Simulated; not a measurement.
# NaTiSe2, PBE: a self-consistent calculation at fixed positions

Program: an electronic-structure code (development build), plane waves with its own PAW datasets. The cell is a crystal's, with a point defect. It was generated, and needn't be a real material.

## Input

Lengths are in Å, energies in eV and positions fractional. Keys for the starting density, mixing and convergence are left out.

```yaml
crystal:
  lattice:
    - [1.911671, 3.449407, -0.010965]
    - [-2.017299, 3.510392, -0.07048]
    - [0.136786, -2.400186, 6.775606]
  atoms:
    - { symbol: Na, position: [0.026973, 0.084534, 0.972073] }
    - { symbol: Ti, position: [0.447291, 0.46586, 0.457057] }
    - { symbol: Se, position: [0.340317, 0.18865, 0.737696] }
    - { symbol: Se, position: [0.72575, 0.838474, 0.262909] }
kpoints:
  mp_grid: { grid: [5, 5, 3], shift: [0.5, 0.0, 0.5] }
magnetization:
  spin_polarized: false
scf:
  occupations: { method: methfessel_paxton, width: 0.0366 }
  lower_state_search: "off"
hamiltonian:
  pseudopotentials: { kind: paw }
  xc: pbe
basis:
  ecutwfc: 420
```

## Result

- Free energy: -14927.5066 eV per cell, -3731.8766 eV per atom (its zero depends on the PAW datasets)
- Energy extrapolated to zero smearing: -14927.5067 eV per cell
- Valence electrons: 53
- k-points at the start of the run: 38
- Spin: not polarised

Electrons near each atom are the smooth valence density's integral over a sphere (radii in Å: Na 1.40, Ti 1.40, Se 1.40). The spheres may overlap, only waves up to 11 Å⁻¹ are summed, and the values aren't ionic charges.

| Atom | Electrons |
|---|---|
| Na 1 | 8.40 |
| Ti 2 | 10.67 |
| Se 3 | 14.99 |
| Se 4 | 15.16 |

Long-wave Fourier components of the smooth valence density, as its integral over the cell times exp(-iG·r), in electrons:

| h k l | d, Å | Re | Im |
|---|---|---|---|
| 0 0 1 | 6.745 | -4.40 | -1.28 |
| 1 1 -1 | 3.441 | -3.89 | -7.34 |
| 0 1 0 | 3.393 | 8.98 | -6.18 |
| 0 0 2 | 3.372 | -9.94 | 6.56 |
| 1 0 0 | 3.338 | -8.59 | -2.01 |
| 0 1 -1 | 3.316 | -8.39 | -3.10 |
| 1 1 0 | 3.266 | -10.1 | 6.22 |
| 1 0 -1 | 3.189 | -6.15 | 2.34 |
| 1 1 -2 | 2.897 | 30.6 | -11.7 |
| 1 0 1 | 2.827 | 31.8 | -0.21 |
| 0 1 1 | 2.809 | 29.7 | -0.61 |
| 0 1 -2 | 2.682 | -8.45 | -2.32 |
| 1 1 1 | 2.608 | 4.63 | -8.96 |
| 1 0 -2 | 2.574 | 8.67 | -3.77 |

This state isn't known to be the ground state.
